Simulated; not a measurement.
# TiLiAl, PBE: a self-consistent calculation at fixed positions

Program: an electronic-structure code (development build), plane waves with its own PAW datasets. The cell is a known structure type with other elements put in, then strained and with its atoms displaced. It was generated, and needn't be a real material.

## Input

Lengths are in Å, energies in eV and positions fractional. Keys for the starting density, mixing and convergence are left out.

```yaml
crystal:
  lattice:
    - [0.029624, 2.94487, 3.003279]
    - [2.977417, 0.019656, 3.013247]
    - [2.963737, 2.941157, 0.033336]
  atoms:
    - { symbol: Ti, position: [0.491613, 0.476982, 0.542053] }
    - { symbol: Li, position: [0.760062, 0.806257, 0.705958] }
    - { symbol: Al, position: [0.26269, 0.296532, 0.185135] }
kpoints:
  mp_grid: { grid: [5, 5, 5], shift: [0.5, 0.0, 0.0] }
magnetization:
  spin_polarized: false
scf:
  occupations: { method: fermi_dirac }
  lower_state_search: "off"
hamiltonian:
  pseudopotentials: { kind: paw }
  xc: pbe
basis:
  ecutwfc: 420
```

## Result

- Free energy: -3238.7184 eV per cell, -1079.5728 eV per atom (its zero depends on the PAW datasets)
- Energy extrapolated to zero smearing: -3238.6775 eV per cell
- Valence electrons: 18
- k-points at the start of the run: 63
- Spin: not polarised

Electrons near each atom are the smooth valence density's integral over a sphere (radii in Å: Ti 1.40, Li 1.40, Al 1.40). The spheres may overlap, only waves up to 11 Å⁻¹ are summed, and the values aren't ionic charges.

| Atom | Electrons |
|---|---|
| Ti 1 | 11.01 |
| Li 2 | 3.06 |
| Al 3 | 2.40 |

Long-wave Fourier components of the smooth valence density, as its integral over the cell times exp(-iG·r), in electrons:

| h k l | d, Å | Re | Im |
|---|---|---|---|
| 1 1 1 | 3.449 | -8.32 | -0.57 |
| 0 1 0 | 3.419 | -7.46 | -0.11 |
| 1 0 0 | 3.404 | -7.87 | 0.72 |
| 0 0 1 | 3.398 | -7.74 | 3.30 |
| 1 1 0 | 2.991 | 4.97 | 2.37 |
| 0 1 1 | 2.955 | 4.85 | -0.80 |
| 1 0 1 | 2.933 | 4.79 | -2.05 |
| 1 2 1 | 2.118 | 6.57 | -0.28 |
| 2 1 1 | 2.103 | 6.66 | -0.37 |
| 1 1 2 | 2.087 | 6.20 | -1.49 |
| 1 0 -1 | 2.087 | 6.15 | 1.12 |
| 0 1 -1 | 2.086 | 5.84 | 1.20 |
| 1 -1 0 | 2.076 | 6.53 | -0.07 |
| 2 2 1 | 1.811 | -3.48 | 0.75 |

This state isn't known to be the ground state.
